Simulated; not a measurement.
# Pt2Mg, PBE: a self-consistent calculation at fixed positions

Program: an electronic-structure code (development build), plane waves with its own PAW datasets. The cell is a crystal's, with a point defect. It was generated, and needn't be a real material.

## Input

Lengths are in Å, energies in eV and positions fractional. Keys for the starting density, mixing and convergence are left out.

```yaml
crystal:
  lattice:
    - [3.274935, -0.03372, 0.005118]
    - [-1.66667, 2.654992, 0.071176]
    - [0.008505, 0.141492, 5.37084]
  atoms:
    - { symbol: Pt, position: [0.956729, 0.991388, 0.972943] }
    - { symbol: Mg, position: [0.288363, 0.671211, 0.240296] }
    - { symbol: Pt, position: [0.683241, 0.386955, 0.735722] }
kpoints:
  mp_grid: { grid: [6, 7, 4], shift: [0.5, 0.0, 0.0] }
magnetization:
  spin_polarized: false
scf:
  occupations: { method: cold, width: 0.0121 }
  lower_state_search: "off"
hamiltonian:
  pseudopotentials: { kind: paw }
  xc: pbe
basis:
  ecutwfc: 420
```

## Result

- Free energy: -26963.8291 eV per cell, -8987.9430 eV per atom (its zero depends on the PAW datasets)
- Energy extrapolated to zero smearing: -26963.8291 eV per cell
- Valence electrons: 46
- k-points at the start of the run: 84
- Spin: not polarised

Electrons near each atom are the smooth valence density's integral over a sphere (radii in Å: Pt 1.40, Mg 1.40). The spheres may overlap, only waves up to 11 Å⁻¹ are summed, and the values aren't ionic charges.

| Atom | Electrons |
|---|---|
| Pt 1 | 18.34 |
| Mg 2 | 9.77 |
| Pt 3 | 17.94 |

Long-wave Fourier components of the smooth valence density, as its integral over the cell times exp(-iG·r), in electrons:

| h k l | d, Å | Re | Im |
|---|---|---|---|
| 0 0 1 | 5.365 | 14.2 | 8.99 |
| 1 -1 0 | 2.808 | 1.96 | -2.92 |
| 1 0 0 | 2.755 | 3.96 | 5.16 |
| 0 0 2 | 2.682 | -7.06 | 0.55 |
| 0 1 0 | 2.635 | -0.85 | 0.22 |
| 1 -1 -1 | 2.514 | -4.07 | -0.76 |
| 1 0 1 | 2.483 | -6.12 | 0.62 |
| 1 -1 1 | 2.462 | 20.6 | 6.55 |
| 1 0 -1 | 2.420 | 22.6 | 1.76 |
| 0 1 1 | 2.417 | 19.9 | -0.73 |
| 0 1 -1 | 2.316 | -2.37 | 3.06 |
| 1 -1 -2 | 1.965 | 12.6 | 0.51 |
| 1 0 2 | 1.953 | 9.07 | 4.02 |
| 0 1 2 | 1.933 | 12.7 | 2.40 |

This state isn't known to be the ground state.
